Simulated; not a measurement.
# Ag2Bi2Li4B, a composed functional: a self-consistent calculation at fixed positions

Program: an electronic-structure code (development build), plane waves with its own PAW datasets. The cell is a crystal's, with a point defect. It was generated, and needn't be a real material.

## Input

Lengths are in Å, energies in eV and positions fractional. Keys for the starting density, mixing and convergence are left out.

```yaml
crystal:
  lattice:
    - [-3.313181, 0.115481, 3.334262]
    - [3.474869, -0.032101, 3.49595]
    - [-0.147582, 7.141738, 0.08338]
  atoms:
    - { symbol: Ag, position: [0.011859, 0.531339, 0.772199] }
    - { symbol: Ag, position: [0.493007, 0.951663, 0.245077] }
    - { symbol: Bi, position: [0.960298, 0.995066, 0.001187] }
    - { symbol: Bi, position: [0.479635, 0.46604, 0.508398] }
    - { symbol: Li, position: [0.009756, 0.982755, 0.502221] }
    - { symbol: Li, position: [0.462094, 0.519692, 0.006273] }
    - { symbol: Li, position: [0.004569, 0.498724, 0.250024] }
    - { symbol: Li, position: [0.501151, 0.002415, 0.745312] }
    - { symbol: B, position: [0.59216, 0.643344, 0.787676] }
kpoints:
  mp_grid: { grid: [4, 4, 3], shift: [0.5, 0.0, 0.0] }
magnetization:
  spin_polarized: false
scf:
  occupations: { method: fermi_dirac }
  lower_state_search: "off"
hamiltonian:
  pseudopotentials: { kind: paw }
  xc: { exchange: { b88: 0.12, pbe: 0.88 }, correlation: lyp }
basis:
  ecutwfc: 420
```

## Result

- Free energy: -40923.9571 eV per cell, -4547.1063 eV per atom (its zero depends on the PAW datasets)
- Energy extrapolated to zero smearing: -40923.9012 eV per cell
- Valence electrons: 83
- k-points at the start of the run: 24
- Spin: not polarised

Electrons near each atom are the smooth valence density's integral over a sphere (radii in Å: Ag 1.40, Bi 1.40, Li 1.40, B 1.15). The spheres may overlap, only waves up to 11 Å⁻¹ are summed, and the values aren't ionic charges.

| Atom | Electrons |
|---|---|
| Ag 1 | 18.25 |
| Ag 2 | 18.07 |
| Bi 3 | 12.93 |
| Bi 4 | 13.02 |
| Li 5 | 2.48 |
| Li 6 | 3.15 |
| Li 7 | 2.56 |
| Li 8 | 3.05 |
| B 9 | 2.91 |

Long-wave Fourier components of the smooth valence density, as its integral over the cell times exp(-iG·r), in electrons:

| h k l | d, Å | Re | Im |
|---|---|---|---|
| 0 0 1 | 7.135 | 3.64 | 2.95 |
| 0 1 0 | 4.929 | -1.58 | 8.29 |
| 1 0 0 | 4.697 | -2.31 | -0.06 |
| 0 1 -1 | 4.080 | 14.1 | 29.9 |
| 0 1 1 | 4.031 | 14.2 | -22.8 |
| 1 0 1 | 4.011 | 16.4 | 26.8 |
| 1 0 -1 | 3.840 | 17.2 | -19.4 |
| 0 0 2 | 3.568 | -10.6 | 2.56 |
| 1 1 0 | 3.411 | -8.86 | 3.07 |
| 1 -1 0 | 3.389 | -7.76 | 4.09 |
| 1 -1 1 | 3.114 | 2.51 | 5.01 |
| 1 1 1 | 3.109 | -8.22 | -0.21 |
| 1 1 -1 | 3.048 | 4.60 | -0.66 |
| 1 -1 -1 | 3.011 | -6.36 | 2.00 |

This state isn't known to be the ground state.
